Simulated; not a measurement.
# TlSe, PBE: a self-consistent calculation at fixed positions

Program: an electronic-structure code (development build), plane waves with its own PAW datasets. The cell is a known structure type with other elements put in, then strained and with its atoms displaced. It was generated, and needn't be a real material.

## Input

Lengths are in Å, energies in eV and positions fractional. Keys for the starting density, mixing and convergence are left out.

```yaml
crystal:
  lattice:
    - [0.002237, 3.083858, 3.122376]
    - [3.0908, -0.039925, 3.164538]
    - [3.085617, 3.120837, -0.034742]
  atoms:
    - { symbol: Tl, position: [0.976182, 0.984275, 0.031958] }
    - { symbol: Se, position: [0.228489, 0.258218, 0.243938] }
kpoints:
  mp_grid: { grid: [5, 5, 5], shift: [0.0, 0.5, 0.5] }
magnetization:
  spin_polarized: false
scf:
  occupations: { method: fermi_dirac }
  lower_state_search: "off"
hamiltonian:
  pseudopotentials: { kind: paw }
  xc: pbe
basis:
  ecutwfc: 420
```

## Result

- Free energy: -16913.1352 eV per cell, -8456.5676 eV per atom (its zero depends on the PAW datasets)
- Energy extrapolated to zero smearing: -16913.1140 eV per cell
- Valence electrons: 29
- k-points at the start of the run: 63
- Spin: not polarised

Electrons near each atom are the smooth valence density's integral over a sphere (radii in Å: Tl 1.40, Se 1.40). The spheres may overlap, only waves up to 11 Å⁻¹ are summed, and the values aren't ionic charges.

| Atom | Electrons |
|---|---|
| Tl 1 | 11.35 |
| Se 2 | 15.08 |

Long-wave Fourier components of the smooth valence density, as its integral over the cell times exp(-iG·r), in electrons:

| h k l | d, Å | Re | Im |
|---|---|---|---|
| 0 1 0 | 3.639 | 7.58 | -11.4 |
| 0 0 1 | 3.631 | 8.53 | -13.8 |
| 1 1 1 | 3.579 | 6.66 | 12.4 |
| 1 0 0 | 3.575 | 9.67 | -10.8 |
| 1 1 0 | 3.160 | -4.13 | 0.85 |
| 1 0 1 | 3.122 | -3.79 | -2.29 |
| 0 1 1 | 3.087 | -3.98 | -0.57 |
| 0 1 -1 | 2.248 | 13.2 | 0.62 |
| 1 2 1 | 2.211 | 13.1 | 1.27 |
| 1 0 -1 | 2.206 | 12.8 | 2.40 |
| 1 -1 0 | 2.196 | 12.9 | 1.81 |
| 2 1 1 | 2.194 | 12.7 | 3.04 |
| 1 1 2 | 2.194 | 12.9 | 0.65 |
| 1 2 0 | 1.914 | 3.03 | 8.61 |

This state isn't known to be the ground state.
